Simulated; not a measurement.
# H2Y, r2SCAN: a self-consistent calculation at fixed positions

Program: an electronic-structure code (development build), plane waves with its own PAW datasets. The cell is a known structure type with other elements put in, at an estimated volume. It was generated, and needn't be a real material.

## Input

Lengths are in Å, energies in eV and positions fractional. Keys for the starting density, mixing and convergence are left out.

```yaml
crystal:
  lattice:
    - [0.0, 3.010058, 3.010058]
    - [3.010058, 0.0, 3.010058]
    - [3.010058, 3.010058, 0.0]
  atoms:
    - { symbol: H, position: [0.25, 0.25, 0.25] }
    - { symbol: H, position: [0.75, 0.75, 0.75] }
    - { symbol: "Y", position: [0.0, 0.0, 0.0] }
kpoints:
  mp_grid: { grid: [5, 5, 5], shift: [0.0, 0.0, 0.0] }
magnetization:
  spin_polarized: false
scf:
  occupations: { method: fermi_dirac }
  lower_state_search: "off"
hamiltonian:
  pseudopotentials: { kind: paw }
  xc: r2scan
basis:
  ecutwfc: 500
```

## Result

- Free energy: -3892.6519 eV per cell, -1297.5506 eV per atom (its zero depends on the PAW datasets)
- Energy extrapolated to zero smearing: -3892.6285 eV per cell
- Valence electrons: 13
- k-points at the start of the run: 10
- Spin: not polarised

Electrons near each atom are the smooth valence density's integral over a sphere (radii in Å: H 0.66, Y 1.40). The spheres may overlap, only waves up to 11 Å⁻¹ are summed, and the values aren't ionic charges.

| Atom | Electrons |
|---|---|
| H 1 | 0.60 |
| H 2 | 0.60 |
| Y 3 | 8.56 |

Long-wave Fourier components of the smooth valence density, as its integral over the cell times exp(-iG·r), in electrons:

| h k l | d, Å | Re | Im |
|---|---|---|---|
| 0 1 0 | 3.476 | 5.92 | 0.00 |
| 1 0 0 | 3.476 | 5.92 | 0.00 |
| 0 0 1 | 3.476 | 5.92 | 0.00 |
| 1 1 1 | 3.476 | 5.92 | 0.00 |
| 0 1 1 | 3.010 | 3.71 | 0.00 |
| 1 0 1 | 3.010 | 3.71 | 0.00 |
| 1 1 0 | 3.010 | 3.71 | 0.00 |
| 0 1 -1 | 2.128 | 4.26 | 0.00 |
| 1 0 -1 | 2.128 | 4.26 | 0.00 |
| 1 -1 0 | 2.128 | 4.26 | 0.00 |
| 1 2 1 | 2.128 | 4.26 | 0.00 |
| 2 1 1 | 2.128 | 4.26 | 0.00 |
| 1 1 2 | 2.128 | 4.26 | 0.00 |
| 0 1 2 | 1.815 | 2.33 | 0.00 |

This state isn't known to be the ground state.
